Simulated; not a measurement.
# Ti2O4, a composed functional +U: a self-consistent calculation at fixed positions

Program: an electronic-structure code (development build), plane waves with its own PAW datasets. The cell is strained, with displaced atoms. It was generated, and needn't be a real material.

## Input

Lengths are in Å, energies in eV and positions fractional. Keys for the starting density, mixing and convergence are left out.

```yaml
crystal:
  lattice:
    - [-1.8484352, 1.89724955, 4.75768096]
    - [1.87835977, -1.89680451, 4.76939837]
    - [1.85333481, 1.90170413, -4.75750406]
  atoms:
    - { symbol: Ti, position: [0.00101765, 0.99570196, 0.00111607], spin: 1.0 }
    - { symbol: Ti, position: [0.7355646, 0.26134209, 0.54125329], spin: 1.0 }
    - { symbol: O, position: [0.21693273, 0.19410906, 0.04090139] }
    - { symbol: O, position: [0.94538801, 0.43409277, 0.52033175] }
    - { symbol: O, position: [0.5561946, 0.08607753, 0.49284432] }
    - { symbol: O, position: [0.81763146, 0.80539736, 0.98485154] }
kpoints:
  mp_grid: { grid: [5, 5, 7], shift: [0.5, 0.5, 0.5] }
magnetization:
  spin_polarized: true
scf:
  occupations: { method: fermi_dirac }
hamiltonian:
  pseudopotentials: { kind: paw }
  xc: { exchange: r2scan, correlation: pbe }
  hubbard:
    projectors: all-electron-ortho-atomic
    sites: [{ species: Ti, l: d, u_eff: 1.85 }]
basis:
  ecutwfc: 500
```

## Result

- Free energy: -7283.4729 eV per cell, -1213.9121 eV per atom (its zero depends on the PAW datasets)
- Energy extrapolated to zero smearing: -7283.4729 eV per cell
- Valence electrons: 48
- k-points at the start of the run: 88
- Spin: collinear, with every site's spin moment under 0.01 μB

Electrons near each atom are the smooth valence density's integral over a sphere (radii in Å: Ti 1.40, O 0.95). The spheres may overlap, only waves up to 11 Å⁻¹ are summed, and the values aren't ionic charges.

| Atom | Electrons |
|---|---|
| Ti 1 | 12.63 |
| Ti 2 | 13.70 |
| O 3 | 5.97 |
| O 4 | 5.86 |
| O 5 | 6.29 |
| O 6 | 5.94 |

Long-wave Fourier components of the smooth valence density, as its integral over the cell times exp(-iG·r), in electrons:

| h k l | d, Å | Re | Im |
|---|---|---|---|
| 1 1 -1 | 4.763 | -0.31 | -2.20 |
| 1 0 0 | 3.529 | 10.4 | 10.9 |
| 0 1 -1 | 3.529 | 11.6 | 13.8 |
| 0 1 0 | 3.482 | 10.3 | -12.2 |
| 1 0 -1 | 3.467 | 15.3 | -11.7 |
| 0 0 1 | 2.666 | 0.07 | 1.32 |
| 1 -1 0 | 2.659 | 0.08 | -2.67 |
| 2 1 -1 | 2.437 | 1.27 | 2.92 |
| 1 2 -2 | 2.436 | 1.38 | 2.34 |
| 1 2 -1 | 2.426 | -3.31 | -1.36 |
| 2 1 -2 | 2.411 | -5.12 | -2.22 |
| 2 2 -2 | 2.382 | 7.91 | 3.49 |
| 1 1 0 | 2.331 | 0.62 | 1.21 |
| 0 2 -1 | 2.326 | 2.90 | 0.96 |

This state isn't known to be the ground state.
